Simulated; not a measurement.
# MgPtLiGe, a composed functional: a self-consistent calculation at fixed positions

Program: an electronic-structure code (development build), plane waves with its own PAW datasets. The cell is a known structure type with other elements put in, then strained and with its atoms displaced. It was generated, and needn't be a real material.

## Input

Lengths are in Å, energies in eV and positions fractional. Keys for the starting density, mixing and convergence are left out.

```yaml
crystal:
  lattice:
    - [0.003978, 3.165129, 3.158192]
    - [3.145415, 0.016084, 3.146086]
    - [3.159459, 3.167067, 0.00204]
  atoms:
    - { symbol: Mg, position: [0.529538, 0.520462, 0.488676] }
    - { symbol: Pt, position: [0.206277, 0.277529, 0.249599] }
    - { symbol: Li, position: [0.779171, 0.750809, 0.740876] }
    - { symbol: Ge, position: [0.03027, 0.008162, 0.998628] }
kpoints:
  mp_grid: { grid: [5, 5, 5], shift: [0.5, 0.0, 0.0] }
magnetization:
  spin_polarized: false
scf:
  occupations: { method: gaussian, width: 0.0154 }
  lower_state_search: "off"
hamiltonian:
  pseudopotentials: { kind: paw }
  xc: { exchange: r2scan, correlation: pbesol }
basis:
  ecutwfc: 500
```

## Result

- Free energy: -18994.6852 eV per cell, -4748.6713 eV per atom (its zero depends on the PAW datasets)
- Energy extrapolated to zero smearing: -18994.6851 eV per cell
- Valence electrons: 45
- k-points at the start of the run: 63
- Spin: not polarised

Electrons near each atom are the smooth valence density's integral over a sphere (radii in Å: Mg 1.40, Pt 1.40, Li 1.40, Ge 1.40). The spheres may overlap, only waves up to 11 Å⁻¹ are summed, and the values aren't ionic charges.

| Atom | Electrons |
|---|---|
| Mg 1 | 9.22 |
| Pt 2 | 17.14 |
| Li 3 | 2.83 |
| Ge 4 | 13.01 |

Long-wave Fourier components of the smooth valence density, as its integral over the cell times exp(-iG·r), in electrons:

| h k l | d, Å | Re | Im |
|---|---|---|---|
| 1 1 1 | 3.650 | 1.32 | 10.1 |
| 0 0 1 | 3.646 | 2.94 | -11.2 |
| 1 0 0 | 3.643 | 6.86 | -10.9 |
| 0 1 0 | 3.625 | 0.86 | -10.1 |
| 1 0 1 | 3.158 | 4.12 | -5.55 |
| 1 1 0 | 3.151 | 3.33 | -5.46 |
| 0 1 1 | 3.150 | 4.03 | 1.00 |
| 1 1 2 | 2.237 | 22.9 | -2.11 |
| 2 1 1 | 2.236 | 21.3 | -3.46 |
| 1 0 -1 | 2.232 | 22.4 | -1.46 |
| 0 1 -1 | 2.226 | 22.8 | -3.10 |
| 1 2 1 | 2.224 | 22.3 | -5.16 |
| 1 -1 0 | 2.224 | 22.2 | 1.53 |
| 2 1 2 | 1.908 | 3.72 | -4.80 |

This state isn't known to be the ground state.
